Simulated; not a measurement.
# GeCd2La2, HSE06 with spin-orbit coupling: a self-consistent calculation at fixed positions

Program: an electronic-structure code (development build), plane waves with its own PAW datasets. The cell is a known structure type with other elements put in, at an estimated volume. It was generated, and needn't be a real material.

## Input

Lengths are in Å, energies in eV and positions fractional. Keys for the starting density, mixing and convergence are left out.

```yaml
crystal:
  lattice:
    - [4.146321, 0.0, 0.0]
    - [-2.07316, 3.59082, 0.0]
    - [0.0, 0.0, 10.124065]
  atoms:
    - { symbol: Ge, position: [0.0, 0.0, 0.5] }
    - { symbol: Cd, position: [0.3333, 0.6667, 0.84441] }
    - { symbol: Cd, position: [0.6667, 0.3333, 0.15559] }
    - { symbol: La, position: [0.3333, 0.6667, 0.34534] }
    - { symbol: La, position: [0.6667, 0.3333, 0.65466] }
kpoints:
  mp_grid: { grid: [3, 3, 1], shift: [0, 0, 0] }
magnetization:
  noncollinear: true
  spin_orbit: true
scf:
  occupations: { method: fermi_dirac, width: 0.0342 }
hamiltonian:
  pseudopotentials: { kind: paw_fr }
  xc: hse06
basis:
  ecutwfc: 420
```

## Result

The hybrid ran on the mesh above. Its free energy and density were then corrected to a 5×5×2 mesh, by adding the change that a PBE run showed between the two meshes.

- Free energy: -33315.8746 eV per cell, -6663.1749 eV per atom (its zero depends on the PAW datasets)
- Valence electrons: 76
- k-points at the start of the run: 4
- Spin: spinor wavefunctions, with every site's spin moment under 0.01 μB

Electrons near each atom are the smooth valence density's integral over a sphere (radii in Å: Ge 1.40, Cd 1.40, La 1.40). The spheres may overlap, only waves up to 11 Å⁻¹ are summed, and the values aren't ionic charges.

| Atom | Electrons |
|---|---|
| Ge 1 | 13.34 |
| Cd 2 | 18.75 |
| Cd 3 | 18.75 |
| La 4 | 8.32 |
| La 5 | 8.32 |

Long-wave Fourier components of the smooth valence density, as its integral over the cell times exp(-iG·r), in electrons:

| h k l | d, Å | Re | Im |
|---|---|---|---|
| 0 0 1 | 10.124 | -3.30 | 0.00 |
| 0 0 2 | 5.062 | -5.98 | 0.00 |
| 0 1 0 | 3.591 | -9.31 | 0.00 |
| 1 0 0 | 3.591 | -9.31 | 0.00 |
| 1 -1 0 | 3.591 | -9.33 | 0.00 |
| 0 1 1 | 3.384 | -29.8 | 0.00 |
| 0 1 -1 | 3.384 | -1.67 | 0.00 |
| 1 0 1 | 3.384 | -1.67 | 0.00 |
| 1 0 -1 | 3.384 | -29.8 | 0.00 |
| 1 -1 1 | 3.384 | -29.8 | 0.00 |
| 1 -1 -1 | 3.384 | -1.68 | 0.00 |
| 0 0 3 | 3.375 | -29.3 | 0.00 |
| 0 1 2 | 2.929 | -11.4 | 0.00 |
| 0 1 -2 | 2.929 | 43.4 | 0.00 |

This state isn't known to be the ground state.
